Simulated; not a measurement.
# V2Cu2O6, PBE +U: a self-consistent calculation at fixed positions

Program: an electronic-structure code (development build), plane waves with its own PAW datasets. The cell is a known structure type with other elements put in, at an estimated volume. It was generated, and needn't be a real material.

## Input

Lengths are in Å, energies in eV and positions fractional. Keys for the starting density, mixing and convergence are left out.

```yaml
crystal:
  lattice:
    - [2.56061997, 4.43512027, 0.0]
    - [-2.56061997, 4.43512027, 0.0]
    - [-2.56061997, 1.47837008, 4.72547214]
  atoms:
    - { symbol: V, position: [0.35537, 0.28926, 0.06611] }
    - { symbol: V, position: [0.64463, 0.71074, 0.93389] }
    - { symbol: Cu, position: [0.1464, 0.7072, 0.4392] }
    - { symbol: Cu, position: [0.8536, 0.2928, 0.5608] }
    - { symbol: O, position: [0.56249, 0.21577, 0.73518] }
    - { symbol: O, position: [0.22174, 0.82731, 0.73518] }
    - { symbol: O, position: [0.95095, 0.48656, 0.73518] }
    - { symbol: O, position: [0.43751, 0.78423, 0.26482] }
    - { symbol: O, position: [0.77826, 0.17269, 0.26482] }
    - { symbol: O, position: [0.04905, 0.51344, 0.26482] }
kpoints:
  mp_grid: { grid: [4, 5, 4], shift: [0.0, 0.5, 0.5] }
magnetization:
  spin_polarized: true
scf:
  occupations: { method: fermi_dirac, width: 0.0153 }
hamiltonian:
  pseudopotentials: { kind: paw }
  xc: pbe
  hubbard:
    projectors: all-electron-ortho-atomic
    sites:
      - { species: Cu, l: d, u_eff: 2.48 }
      - { species: V, l: d, u_eff: 6.35 }
basis:
  ecutwfc: 420
```

## Result

- Free energy: -22467.7512 eV per cell, -2246.7751 eV per atom (its zero depends on the PAW datasets)
- Energy extrapolated to zero smearing: -22467.7512 eV per cell
- Valence electrons: 100
- k-points at the start of the run: 40 (the crystal's symmetry wasn't imposed)
- Spin: collinear
- Total spin moment of the cell: about 0.0 μB

Electrons near each atom are the smooth valence density's integral over a sphere (radii in Å: V 1.40, Cu 1.40, O 0.95). The spheres may overlap, only waves up to 11 Å⁻¹ are summed, and the values aren't ionic charges. The spin moments are the program's own, from other spheres that don't overlap.

| Atom | Electrons | Spin moment, μB |
|---|---|---|
| V 1 | 11.99 | -1.66 |
| V 2 | 11.99 | 1.66 |
| Cu 3 | 19.35 | 0.84 |
| Cu 4 | 19.35 | -0.84 |
| O 5 | 5.66 | -0.04 |
| O 6 | 5.66 | -0.04 |
| O 7 | 5.66 | -0.04 |
| O 8 | 5.66 | 0.04 |
| O 9 | 5.66 | 0.04 |
| O 10 | 5.66 | 0.04 |

Long-wave Fourier components of the smooth valence density, as its integral over the cell times exp(-iG·r), in electrons:

| h k l | d, Å | Re | Im |
|---|---|---|---|
| 0 0 1 | 4.726 | -15.0 | 0.00 |
| 0 1 1 | 4.233 | 9.68 | 0.00 |
| 1 0 0 | 4.233 | 9.68 | 0.00 |
| 1 1 0 | 4.233 | 9.68 | 0.00 |
| 0 1 0 | 3.760 | -16.0 | 0.00 |
| 1 0 -1 | 3.760 | -16.0 | 0.00 |
| 1 1 1 | 3.760 | -16.0 | 0.00 |
| 1 1 -1 | 2.769 | -35.0 | 0.00 |
| 1 0 1 | 2.769 | -35.0 | 0.00 |
| 0 1 2 | 2.769 | -35.0 | 0.00 |
| 1 -1 -1 | 2.561 | 29.6 | 0.00 |
| 1 2 1 | 2.561 | 29.6 | 0.00 |
| 2 1 0 | 2.561 | 29.6 | 0.00 |
| 0 1 -1 | 2.389 | -1.66 | 0.00 |

This state isn't known to be the ground state.
